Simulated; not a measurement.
# BaPt2Li2Ga2, r2SCAN: a self-consistent calculation at fixed positions

Program: an electronic-structure code (development build), plane waves with its own PAW datasets. The cell is disordered. It was generated, and needn't be a real material.

## Input

Lengths are in Å, energies in eV and positions fractional. Keys for the starting density, mixing and convergence are left out.

```yaml
crystal:
  lattice:
    - [5.630289, -0.036093, 0.129477]
    - [-0.053346, 5.917957, 0.603214]
    - [0.549153, -0.559708, 4.76173]
  atoms:
    - { symbol: Ba, position: [0.212182, 0.45869, 0.174889] }
    - { symbol: Pt, position: [0.450021, 0.743152, 0.64077] }
    - { symbol: Pt, position: [0.909604, 0.886996, 0.088739] }
    - { symbol: Li, position: [0.183091, 0.11218, 0.673682] }
    - { symbol: Li, position: [0.856678, 0.547862, 0.727267] }
    - { symbol: Ga, position: [0.707849, 0.26899, 0.120423] }
    - { symbol: Ga, position: [0.731891, 0.106164, 0.606826] }
kpoints:
  mp_grid: { grid: [3, 3, 4], shift: [0.5, 0.5, 0.5] }
magnetization:
  spin_polarized: false
scf:
  occupations: { method: gaussian, width: 0.1186 }
  lower_state_search: "off"
hamiltonian:
  pseudopotentials: { kind: paw }
  xc: r2scan
basis:
  ecutwfc: 500
```

## Result

- Free energy: -39028.8335 eV per cell, -5575.5476 eV per atom (its zero depends on the PAW datasets)
- Energy extrapolated to zero smearing: -39028.8169 eV per cell
- Valence electrons: 78
- k-points at the start of the run: 18
- Spin: not polarised

Electrons near each atom are the smooth valence density's integral over a sphere (radii in Å: Ba 1.40, Pt 1.40, Li 1.40, Ga 1.40). The spheres may overlap, only waves up to 11 Å⁻¹ are summed, and the values aren't ionic charges.

| Atom | Electrons |
|---|---|
| Ba 1 | 7.44 |
| Pt 2 | 16.85 |
| Pt 3 | 16.85 |
| Li 4 | 2.67 |
| Li 5 | 2.73 |
| Ga 6 | 12.07 |
| Ga 7 | 11.96 |

Long-wave Fourier components of the smooth valence density, as its integral over the cell times exp(-iG·r), in electrons:

| h k l | d, Å | Re | Im |
|---|---|---|---|
| 0 1 0 | 5.948 | 11.6 | 4.74 |
| 1 0 0 | 5.578 | -1.91 | 19.0 |
| 0 0 1 | 4.780 | 4.04 | 1.74 |
| 1 -1 0 | 4.091 | -5.92 | 17.1 |
| 1 1 0 | 4.047 | 19.8 | 11.8 |
| 1 0 1 | 3.903 | 19.6 | -7.26 |
| 0 1 -1 | 3.753 | 8.19 | -7.14 |
| 0 1 1 | 3.699 | -9.91 | 0.19 |
| 1 0 -1 | 3.406 | 11.7 | 18.2 |
| 1 -1 1 | 3.293 | -0.13 | -20.1 |
| 1 1 1 | 3.234 | 18.7 | 11.3 |
| 0 2 0 | 2.974 | -11.0 | 2.07 |
| 1 1 -1 | 2.961 | -11.8 | 14.7 |
| 1 -1 -1 | 2.951 | 18.9 | -7.85 |

This state isn't known to be the ground state.
